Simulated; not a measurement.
# Ho2Ta2O8S, PBE: a self-consistent calculation at fixed positions

Program: an electronic-structure code (development build), plane waves with its own PAW datasets. The cell is a crystal's, with a point defect. It was generated, and needn't be a real material.

## Input

Lengths are in Å, energies in eV and positions fractional. Keys for the starting density, mixing and convergence are left out.

```yaml
crystal:
  lattice:
    - [5.346811, -0.013212, -0.020835]
    - [-0.014093, 5.620475, 0.045698]
    - [-0.64608, 0.045673, 5.529086]
  atoms:
    - { symbol: Ho, position: [0.530004, 0.722262, 0.23594] }
    - { symbol: Ho, position: [0.500831, 0.264011, 0.76251] }
    - { symbol: Ta, position: [0.982806, 0.179048, 0.263123] }
    - { symbol: Ta, position: [0.007214, 0.812925, 0.744929] }
    - { symbol: O, position: [0.248984, 0.426256, 0.401642] }
    - { symbol: O, position: [0.725526, 0.4517, 0.084487] }
    - { symbol: O, position: [0.733062, 0.585115, 0.607915] }
    - { symbol: O, position: [0.25988, 0.54293, 0.894443] }
    - { symbol: O, position: [0.242261, 0.031319, 0.005807] }
    - { symbol: O, position: [0.757909, 0.065819, 0.514635] }
    - { symbol: O, position: [0.774594, 0.916796, 0.011703] }
    - { symbol: O, position: [0.233583, 0.923152, 0.517421] }
    - { symbol: S, position: [0.04386, 0.407981, 0.921589] }
kpoints:
  mp_grid: { grid: [4, 3, 3], shift: [0.0, 0.5, 0.5] }
magnetization:
  spin_polarized: false
scf:
  occupations: { method: fermi_dirac }
  lower_state_search: "off"
hamiltonian:
  pseudopotentials: { kind: paw }
  xc: pbe
basis:
  ecutwfc: 420
```

## Result

- Free energy: -47948.2527 eV per cell, -3688.3271 eV per atom (its zero depends on the PAW datasets)
- Energy extrapolated to zero smearing: -47947.5383 eV per cell
- Valence electrons: 122
- k-points at the start of the run: 19
- Spin: not polarised

Electrons near each atom are the smooth valence density's integral over a sphere (radii in Å: Ho 1.40, Ta 1.40, O 0.95, S 1.32). The spheres may overlap, only waves up to 11 Å⁻¹ are summed, and the values aren't ionic charges.

| Atom | Electrons |
|---|---|
| Ho 1 | 19.06 |
| Ho 2 | 19.01 |
| Ta 3 | 11.20 |
| Ta 4 | 11.44 |
| O 5 | 5.61 |
| O 6 | 5.72 |
| O 7 | 5.67 |
| O 8 | 6.17 |
| O 9 | 5.67 |
| O 10 | 5.70 |
| O 11 | 5.70 |
| O 12 | 5.70 |
| S 13 | 7.29 |

Long-wave Fourier components of the smooth valence density, as its integral over the cell times exp(-iG·r), in electrons:

| h k l | d, Å | Re | Im |
|---|---|---|---|
| 0 1 0 | 5.620 | -0.40 | -0.37 |
| 0 0 1 | 5.526 | 6.08 | 3.56 |
| 1 0 0 | 5.308 | -10.7 | 2.83 |
| 1 0 -1 | 4.080 | -5.00 | -1.45 |
| 0 1 1 | 3.972 | 8.65 | -1.11 |
| 0 1 -1 | 3.909 | -16.4 | 0.16 |
| 1 -1 0 | 3.865 | 14.3 | 1.11 |
| 1 1 0 | 3.853 | 7.40 | -0.79 |
| 1 0 1 | 3.618 | 3.19 | 1.15 |
| 1 -1 -1 | 3.324 | -39.3 | 4.78 |
| 1 1 -1 | 3.280 | 36.3 | -1.64 |
| 1 1 1 | 3.054 | -41.2 | -1.28 |
| 1 -1 1 | 3.030 | 38.5 | -5.04 |
| 0 2 0 | 2.810 | -8.73 | 1.93 |

This state isn't known to be the ground state.
